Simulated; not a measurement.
# Cu2Ag2Te2, r2SCAN: a self-consistent calculation at fixed positions

Program: an electronic-structure code (development build), plane waves with its own PAW datasets. The cell is a known structure type with other elements put in, at an estimated volume. It was generated, and needn't be a real material.

## Input

Lengths are in Å, energies in eV and positions fractional. Keys for the starting density, mixing and convergence are left out.

```yaml
crystal:
  lattice:
    - [4.326328, 0.0, 0.0]
    - [0.0, 4.289441, 0.0]
    - [0.0, 0.0, 6.650214]
  atoms:
    - { symbol: Cu, position: [0.25, 0.75, 0.105] }
    - { symbol: Cu, position: [0.75, 0.25, 0.895] }
    - { symbol: Ag, position: [0.25, 0.25, 0.449] }
    - { symbol: Ag, position: [0.75, 0.75, 0.551] }
    - { symbol: Te, position: [0.25, 0.25, 0.873] }
    - { symbol: Te, position: [0.75, 0.75, 0.127] }
kpoints:
  mp_grid: { grid: [4, 4, 3], shift: [0.0, 0.5, 0.5] }
magnetization:
  spin_polarized: false
scf:
  occupations: { method: fermi_dirac }
  lower_state_search: "off"
hamiltonian:
  pseudopotentials: { kind: paw }
  xc: r2scan
basis:
  ecutwfc: 500
```

## Result

- Free energy: -42454.9982 eV per cell, -7075.8330 eV per atom (its zero depends on the PAW datasets)
- Energy extrapolated to zero smearing: -42454.9563 eV per cell
- Valence electrons: 108
- k-points at the start of the run: 12
- Spin: not polarised

Electrons near each atom are the smooth valence density's integral over a sphere (radii in Å: Cu 1.40, Ag 1.40, Te 1.40). The spheres may overlap, only waves up to 11 Å⁻¹ are summed, and the values aren't ionic charges.

| Atom | Electrons |
|---|---|
| Cu 1 | 19.30 |
| Cu 2 | 19.30 |
| Ag 3 | 17.93 |
| Ag 4 | 17.93 |
| Te 5 | 14.63 |
| Te 6 | 14.63 |

Long-wave Fourier components of the smooth valence density, as the integral over the cell of the density times exp(-iG·r), in electrons:

| h k l | d, Å | Re | Im |
|---|---|---|---|
| 0 0 1 | 6.650 | 15.0 | 0.00 |
| 1 0 1 | 3.627 | -12.6 | 0.00 |
| 1 0 -1 | 3.627 | 12.6 | 0.00 |
| 0 1 1 | 3.605 | 25.8 | 0.00 |
| 0 1 -1 | 3.605 | -25.8 | 0.00 |
| 0 0 2 | 3.325 | 28.8 | 0.00 |
| 1 1 0 | 3.046 | -15.2 | 0.00 |
| 1 -1 0 | 3.046 | 15.2 | 0.00 |
| 1 1 1 | 2.769 | 32.6 | 0.00 |
| 1 1 -1 | 2.769 | 32.6 | 0.00 |
| 1 -1 1 | 2.769 | -32.6 | 0.00 |
| 1 -1 -1 | 2.769 | -32.6 | 0.00 |
| 1 0 2 | 2.636 | 3.74 | 0.00 |
| 1 0 -2 | 2.636 | -3.74 | 0.00 |

This state isn't known to be the ground state.
